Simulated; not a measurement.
# PrTi2O4Br, PBE: a self-consistent calculation at fixed positions

Program: an electronic-structure code (development build), plane waves with its own PAW datasets. The cell is a known structure type with other elements put in, at an estimated volume. It was generated, and needn't be a real material.

## Input

Lengths are in Å, energies in eV and positions fractional. Keys for the starting density, mixing and convergence are left out.

```yaml
crystal:
  lattice:
    - [3.59031107, 0.0, 0.0]
    - [0.0, 3.59031107, 0.0]
    - [0.0, 0.0, 8.4275196]
  atoms:
    - { symbol: Pr, position: [0.0, 0.0, 0.0] }
    - { symbol: Ti, position: [0.5, 0.5, 0.7242] }
    - { symbol: Ti, position: [0.5, 0.5, 0.2758] }
    - { symbol: O, position: [0.5, 0.0, 0.839] }
    - { symbol: O, position: [0.0, 0.5, 0.839] }
    - { symbol: O, position: [0.5, 0.0, 0.161] }
    - { symbol: O, position: [0.0, 0.5, 0.161] }
    - { symbol: Br, position: [0.0, 0.0, 0.5] }
kpoints:
  mp_grid: { grid: [5, 5, 2], shift: [0.0, 0.0, 0.0] }
magnetization:
  spin_polarized: false
scf:
  occupations: { method: cold, width: 0.1161 }
hamiltonian:
  pseudopotentials: { kind: paw }
  xc: pbe
basis:
  ecutwfc: 420
```

## Result

- Free energy: -16995.7915 eV per cell, -2124.4739 eV per atom (its zero depends on the PAW datasets)
- Energy extrapolated to zero smearing: -16995.7715 eV per cell
- Valence electrons: 68
- k-points at the start of the run: 12
- Spin: not polarised

Electrons near each atom are the smooth valence density's integral over a sphere (radii in Å: Pr 1.40, Ti 1.40, O 0.95, Br 1.40). The spheres may overlap, only waves up to 11 Å⁻¹ are summed, and the values aren't ionic charges.

| Atom | Electrons |
|---|---|
| Pr 1 | 10.90 |
| Ti 2 | 11.14 |
| Ti 3 | 11.14 |
| O 4 | 5.77 |
| O 5 | 5.77 |
| O 6 | 5.77 |
| O 7 | 5.77 |
| Br 8 | 6.07 |

Long-wave Fourier components of the smooth valence density, as its integral over the cell times exp(-iG·r), in electrons:

| h k l | d, Å | Re | Im |
|---|---|---|---|
| 0 0 1 | 8.428 | 14.0 | 0.00 |
| 0 0 2 | 4.214 | -13.4 | 0.00 |
| 0 1 0 | 3.590 | -5.58 | 0.00 |
| 1 0 0 | 3.590 | -5.58 | 0.00 |
| 0 1 1 | 3.303 | 5.58 | 0.00 |
| 0 1 -1 | 3.303 | 5.58 | 0.00 |
| 1 0 1 | 3.303 | 5.58 | 0.00 |
| 1 0 -1 | 3.303 | 5.58 | 0.00 |
| 0 0 3 | 2.809 | -8.48 | 0.00 |
| 0 1 2 | 2.733 | 19.9 | 0.00 |
| 0 1 -2 | 2.733 | 19.9 | 0.00 |
| 1 0 2 | 2.733 | 19.9 | 0.00 |
| 1 0 -2 | 2.733 | 19.9 | 0.00 |
| 1 1 0 | 2.539 | 2.97 | 0.00 |

This state isn't known to be the ground state.
